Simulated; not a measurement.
# N2SbTh2, a composed functional: a self-consistent calculation at fixed positions

Program: an electronic-structure code (development build), plane waves with its own PAW datasets. The cell matches entry 2106251 of the Crystallography Open Database, at 1.021 times its volume per atom.

## Input

Lengths are in Å, energies in eV and positions fractional. Keys for the starting density, mixing and convergence are left out.

```yaml
crystal:
  lattice:
    - [0.0, 4.076869, 0.0]
    - [4.076869, 0.0, 0.0]
    - [2.038435, 2.038435, -6.831701]
  atoms:
    - { symbol: "N", position: [0.25, 0.75, 0.5] }
    - { symbol: "N", position: [0.75, 0.25, 0.5] }
    - { symbol: Sb, position: [0.0, 0.0, 0.0] }
    - { symbol: Th, position: [0.344, 0.344, 0.312] }
    - { symbol: Th, position: [0.656, 0.656, 0.688] }
kpoints:
  mp_grid: { grid: [5, 5, 3], shift: [0.5, 0.5, 0.5] }
magnetization:
  spin_polarized: false
scf:
  occupations: { method: fermi_dirac, width: 0.0749 }
  lower_state_search: "off"
hamiltonian:
  pseudopotentials: { kind: paw }
  xc: { exchange: rpw86, correlation: pbe }
basis:
  ecutwfc: 420
```

## Result

- Free energy: -33980.3237 eV per cell, -6796.0647 eV per atom (its zero depends on the PAW datasets)
- Energy extrapolated to zero smearing: -33980.2833 eV per cell
- Valence electrons: 49
- k-points at the start of the run: 24
- Spin: not polarised

Electrons near each atom are the smooth valence density's integral over a sphere (radii in Å: N 1.02, Sb 1.40, Th 1.40). The spheres may overlap, only waves up to 11 Å⁻¹ are summed, and the values aren't ionic charges.

| Atom | Electrons |
|---|---|
| N 1 | 4.92 |
| N 2 | 4.92 |
| Sb 3 | 13.14 |
| Th 4 | 8.60 |
| Th 5 | 8.60 |

Long-wave Fourier components of the smooth valence density, as its integral over the cell times exp(-iG·r), in electrons:

| h k l | d, Å | Re | Im |
|---|---|---|---|
| 0 0 1 | 6.832 | -3.37 | 0.00 |
| 0 1 0 | 3.907 | 4.28 | 0.00 |
| 1 0 0 | 3.907 | 4.28 | 0.00 |
| 0 1 1 | 3.907 | 4.28 | 0.00 |
| 1 0 1 | 3.907 | 4.28 | 0.00 |
| 0 0 2 | 3.416 | 10.7 | 0.00 |
| 0 1 2 | 3.038 | 16.7 | 0.00 |
| 0 1 -1 | 3.038 | 16.7 | 0.00 |
| 1 0 2 | 3.038 | 16.7 | 0.00 |
| 1 0 -1 | 3.038 | 16.7 | 0.00 |
| 1 1 1 | 2.883 | 8.82 | 0.00 |
| 1 -1 0 | 2.883 | 8.82 | 0.00 |
| 1 1 0 | 2.656 | 12.0 | 0.00 |
| 1 1 2 | 2.656 | 12.0 | 0.00 |

This state isn't known to be the ground state.
